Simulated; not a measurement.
# HgLa, a composed functional: a self-consistent calculation at fixed positions

Program: an electronic-structure code (development build), plane waves with its own PAW datasets. The cell is a known structure type with other elements put in, at an estimated volume. It was generated, and needn't be a real material.

## Input

Lengths are in Å, energies in eV and positions fractional. Keys for the starting density, mixing and convergence are left out.

```yaml
crystal:
  lattice:
    - [0.0, 3.100121, 3.100121]
    - [3.100121, 0.0, 3.100121]
    - [3.100121, 3.100121, 0.0]
  atoms:
    - { symbol: Hg, position: [0.5, 0.5, 0.5] }
    - { symbol: La, position: [0.0, 0.0, 0.0] }
kpoints:
  mp_grid: { grid: [5, 5, 5], shift: [0.0, 0.0, 0.0] }
magnetization:
  spin_polarized: false
scf:
  occupations: { method: cold, width: 0.0262 }
  lower_state_search: "off"
hamiltonian:
  pseudopotentials: { kind: paw }
  xc: { exchange: r2scan, correlation: pbe }
basis:
  ecutwfc: 500
```

## Result

- Free energy: -20090.2912 eV per cell, -10045.1456 eV per atom (its zero depends on the PAW datasets)
- Energy extrapolated to zero smearing: -20090.2916 eV per cell
- Valence electrons: 31
- k-points at the start of the run: 10
- Spin: not polarised

Electrons near each atom are the smooth valence density's integral over a sphere (radii in Å: Hg 1.40, La 1.40). The spheres may overlap, only waves up to 11 Å⁻¹ are summed, and the values aren't ionic charges.

| Atom | Electrons |
|---|---|
| Hg 1 | 18.78 |
| La 2 | 8.20 |

Long-wave Fourier components of the smooth valence density, as its integral over the cell times exp(-iG·r), in electrons:

| h k l | d, Å | Re | Im |
|---|---|---|---|
| 0 1 0 | 3.580 | -9.09 | 0.00 |
| 1 0 0 | 3.580 | -9.09 | 0.00 |
| 1 1 1 | 3.580 | -9.09 | 0.00 |
| 0 0 1 | 3.580 | -9.09 | 0.00 |
| 0 1 1 | 3.100 | 16.9 | 0.00 |
| 1 0 1 | 3.100 | 16.9 | 0.00 |
| 1 1 0 | 3.100 | 16.9 | 0.00 |
| 0 1 -1 | 2.192 | 10.8 | 0.00 |
| 1 0 -1 | 2.192 | 10.8 | 0.00 |
| 1 2 1 | 2.192 | 10.8 | 0.00 |
| 1 -1 0 | 2.192 | 10.8 | 0.00 |
| 2 1 1 | 2.192 | 10.8 | 0.00 |
| 1 1 2 | 2.192 | 10.8 | 0.00 |
| 0 2 1 | 1.869 | -5.83 | 0.00 |

This state isn't known to be the ground state.
